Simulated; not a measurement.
# Cu2W3Zn2P4, a composed functional: a self-consistent calculation at fixed positions

Program: an electronic-structure code (development build), plane waves with its own PAW datasets. The cell is a known structure type with other elements put in, at an estimated volume. It was generated, and needn't be a real material.

## Input

Lengths are in Å, energies in eV and positions fractional. Keys for the starting density, mixing and convergence are left out.

```yaml
crystal:
  lattice:
    - [3.78411, 0.0, 0.0]
    - [-1.892055, 3.27714, 0.0]
    - [0.0, 0.0, 13.868991]
  atoms:
    - { symbol: Cu, position: [0.3333, 0.6667, 0.1364] }
    - { symbol: Cu, position: [0.6667, 0.3333, 0.8636] }
    - { symbol: W, position: [0.0, 0.0, 0.0] }
    - { symbol: Zn, position: [0.3333, 0.6667, 0.5596] }
    - { symbol: Zn, position: [0.6667, 0.3333, 0.4404] }
    - { symbol: W, position: [0.0, 0.0, 0.2729] }
    - { symbol: W, position: [0.0, 0.0, 0.7271] }
    - { symbol: P, position: [0.3333, 0.6667, 0.8641] }
    - { symbol: P, position: [0.6667, 0.3333, 0.1359] }
    - { symbol: P, position: [0.3333, 0.6667, 0.394] }
    - { symbol: P, position: [0.6667, 0.3333, 0.606] }
kpoints:
  mp_grid: { grid: [6, 6, 2], shift: [0.0, 0.0, 0.5] }
magnetization:
  spin_polarized: false
scf:
  occupations: { method: fermi_dirac }
  lower_state_search: "off"
hamiltonian:
  pseudopotentials: { kind: paw }
  xc: { exchange: { b88: 0.45, rpw86: 0.55 }, correlation: vwn5 }
basis:
  ecutwfc: 420
```

## Result

- Free energy: -54795.8192 eV per cell, -4981.4381 eV per atom (its zero depends on the PAW datasets)
- Energy extrapolated to zero smearing: -54795.6201 eV per cell
- Valence electrons: 124
- k-points at the start of the run: 21
- Spin: not polarised

Electrons near each atom are the smooth valence density's integral over a sphere (radii in Å: Cu 1.40, W 1.40, Zn 1.40, P 1.39). The spheres may overlap, only waves up to 11 Å⁻¹ are summed, and the values aren't ionic charges.

| Atom | Electrons |
|---|---|
| Cu 1 | 19.29 |
| Cu 2 | 19.29 |
| W 3 | 12.07 |
| Zn 4 | 11.93 |
| Zn 5 | 11.93 |
| W 6 | 12.13 |
| W 7 | 12.13 |
| P 8 | 5.04 |
| P 9 | 5.04 |
| P 10 | 5.00 |
| P 11 | 5.00 |

Long-wave Fourier components of the smooth valence density, as its integral over the cell times exp(-iG·r), in electrons:

| h k l | d, Å | Re | Im |
|---|---|---|---|
| 0 0 1 | 13.869 | 11.1 | 0.00 |
| 0 0 2 | 6.934 | 0.67 | 0.00 |
| 0 0 3 | 4.623 | -20.6 | 0.00 |
| 0 0 4 | 3.467 | -14.3 | 0.00 |
| 0 1 0 | 3.277 | -4.23 | 0.00 |
| 1 0 0 | 3.277 | -4.23 | 0.00 |
| 1 -1 0 | 3.277 | -4.26 | 0.00 |
| 0 1 1 | 3.189 | 17.8 | 0.00 |
| 0 1 -1 | 3.189 | -9.46 | 0.00 |
| 1 0 1 | 3.189 | -9.46 | 0.00 |
| 1 0 -1 | 3.189 | 17.8 | 0.00 |
| 1 -1 1 | 3.189 | 17.8 | 0.00 |
| 1 -1 -1 | 3.189 | -9.45 | 0.00 |
| 0 1 2 | 2.963 | 17.8 | 0.00 |

This state isn't known to be the ground state.
